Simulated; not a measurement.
# Na4Mg2Cd2, PBE with spin-orbit coupling: a self-consistent calculation at fixed positions

Program: an electronic-structure code (development build), plane waves with its own PAW datasets. The cell is a known structure type with other elements put in, at an estimated volume. It was generated, and needn't be a real material.

## Input

Lengths are in Å, energies in eV and positions fractional. Keys for the starting density, mixing and convergence are left out.

```yaml
crystal:
  lattice:
    - [5.02993, 0.0, 0.0]
    - [-2.514965, 4.356048, 0.0]
    - [0.0, 0.0, 10.011629]
  atoms:
    - { symbol: Na, position: [0.3333, 0.6667, 0.5808] }
    - { symbol: Na, position: [0.6666, 0.3333, 0.0808] }
    - { symbol: Na, position: [0.3333, 0.6667, 0.9192] }
    - { symbol: Na, position: [0.6667, 0.3334, 0.4192] }
    - { symbol: Mg, position: [0.0, 0.0, 0.25] }
    - { symbol: Mg, position: [0.0, 0.0, 0.75] }
    - { symbol: Cd, position: [0.3333, 0.6667, 0.25] }
    - { symbol: Cd, position: [0.6666, 0.3333, 0.75] }
kpoints:
  mp_grid: { grid: [4, 4, 2], shift: [0.0, 0.0, 0.5] }
magnetization:
  noncollinear: true
  spin_orbit: true
scf:
  occupations: { method: fermi_dirac }
hamiltonian:
  pseudopotentials: { kind: paw_fr }
  xc: pbe
basis:
  ecutwfc: 420
```

## Result

- Free energy: -26308.0295 eV per cell, -3288.5037 eV per atom (its zero depends on the PAW datasets)
- Energy extrapolated to zero smearing: -26307.9854 eV per cell
- Valence electrons: 96
- k-points at the start of the run: 16
- Spin: spinor wavefunctions, with every site's spin moment under 0.01 μB

Electrons near each atom are the smooth valence density's integral over a sphere (radii in Å: Na 1.40, Mg 1.40, Cd 1.40). The spheres may overlap, only waves up to 11 Å⁻¹ are summed, and the values aren't ionic charges.

| Atom | Electrons |
|---|---|
| Na 1 | 8.28 |
| Na 2 | 8.28 |
| Na 3 | 8.28 |
| Na 4 | 8.28 |
| Mg 5 | 8.84 |
| Mg 6 | 8.84 |
| Cd 7 | 18.76 |
| Cd 8 | 18.76 |

Long-wave Fourier components of the smooth valence density, as its integral over the cell times exp(-iG·r), in electrons:

| h k l | d, Å | Re | Im |
|---|---|---|---|
| 0 0 2 | 5.006 | -34.8 | 0.00 |
| 0 1 0 | 4.356 | -15.1 | 0.00 |
| 1 0 0 | 4.356 | -15.1 | -0.01 |
| 1 -1 0 | 4.356 | -15.1 | -0.01 |
| 0 1 1 | 3.994 | 14.9 | 0.00 |
| 0 1 -1 | 3.994 | -14.9 | 0.00 |
| 1 0 1 | 3.994 | -14.9 | -0.01 |
| 1 0 -1 | 3.994 | 14.9 | 0.00 |
| 1 -1 1 | 3.994 | 14.9 | 0.00 |
| 1 -1 -1 | 3.994 | -14.9 | 0.00 |
| 0 1 2 | 3.286 | -7.64 | 0.00 |
| 0 1 -2 | 3.286 | -7.63 | 0.00 |
| 1 0 2 | 3.286 | -7.63 | 0.01 |
| 1 0 -2 | 3.286 | -7.63 | 0.00 |

This state isn't known to be the ground state.
